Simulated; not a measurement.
# Au4Al2Eu4, PBE: a self-consistent calculation at fixed positions

Program: an electronic-structure code (development build), plane waves with its own PAW datasets. The cell is a known structure type with other elements put in, at an estimated volume. It was generated, and needn't be a real material.

## Input

Lengths are in Å, energies in eV and positions fractional. Keys for the starting density, mixing and convergence are left out.

```yaml
crystal:
  lattice:
    - [0.0, 6.282289, 0.0]
    - [5.45611, -3.141144, 0.0]
    - [1.831199, 0.0, -8.232817]
  atoms:
    - { symbol: Au, position: [0.25821, 0.2537, 0.99652] }
    - { symbol: Au, position: [0.00451, 0.7463, 0.50348] }
    - { symbol: Au, position: [0.74179, 0.7463, 0.00348] }
    - { symbol: Au, position: [0.99549, 0.2537, 0.49652] }
    - { symbol: Al, position: [0.11899, 0.0, 0.75] }
    - { symbol: Al, position: [0.88101, 0.0, 0.25] }
    - { symbol: Eu, position: [0.48, 0.6998, 0.64933] }
    - { symbol: Eu, position: [0.7802, 0.3002, 0.85067] }
    - { symbol: Eu, position: [0.52, 0.3002, 0.35067] }
    - { symbol: Eu, position: [0.2198, 0.6998, 0.14933] }
kpoints:
  mp_grid: { grid: [4, 4, 3], shift: [0.0, 0.0, 0.5] }
magnetization:
  spin_polarized: false
scf:
  occupations: { method: gaussian, width: 0.0391 }
  lower_state_search: "off"
hamiltonian:
  pseudopotentials: { kind: paw }
  xc: pbe
basis:
  ecutwfc: 420
```

## Result

- Free energy: -88715.8888 eV per cell, -8871.5889 eV per atom (its zero depends on the PAW datasets)
- Energy extrapolated to zero smearing: -88715.8433 eV per cell
- Valence electrons: 150
- k-points at the start of the run: 17
- Spin: not polarised

Electrons near each atom are the smooth valence density's integral over a sphere (radii in Å: Au 1.40, Al 1.40, Eu 1.40). The spheres may overlap, only waves up to 11 Å⁻¹ are summed, and the values aren't ionic charges.

| Atom | Electrons |
|---|---|
| Au 1 | 17.80 |
| Au 2 | 17.80 |
| Au 3 | 17.80 |
| Au 4 | 17.80 |
| Al 5 | 1.88 |
| Al 6 | 1.88 |
| Eu 7 | 14.63 |
| Eu 8 | 14.63 |
| Eu 9 | 14.63 |
| Eu 10 | 14.63 |

Long-wave Fourier components of the smooth valence density, as its integral over the cell times exp(-iG·r), in electrons:

| h k l | d, Å | Re | Im |
|---|---|---|---|
| 1 0 0 | 5.411 | 11.5 | 0.00 |
| 1 -1 0 | 5.411 | 11.5 | 0.00 |
| 0 1 0 | 5.326 | -14.9 | 0.00 |
| 1 0 1 | 4.770 | -29.7 | 0.00 |
| 1 -1 -1 | 4.770 | 29.7 | 0.00 |
| 1 0 -1 | 4.309 | 0.46 | 0.00 |
| 1 -1 1 | 4.309 | -0.46 | 0.00 |
| 0 0 2 | 4.116 | 41.2 | 0.00 |
| 0 1 2 | 3.665 | 44.0 | 0.00 |
| 1 0 2 | 3.466 | 7.20 | 0.00 |
| 1 -1 -2 | 3.466 | 7.20 | 0.00 |
| 2 -1 0 | 3.141 | -6.43 | 0.00 |
| 1 0 -2 | 3.115 | 46.9 | 0.00 |
| 1 -1 2 | 3.115 | 46.9 | 0.00 |

This state isn't known to be the ground state.
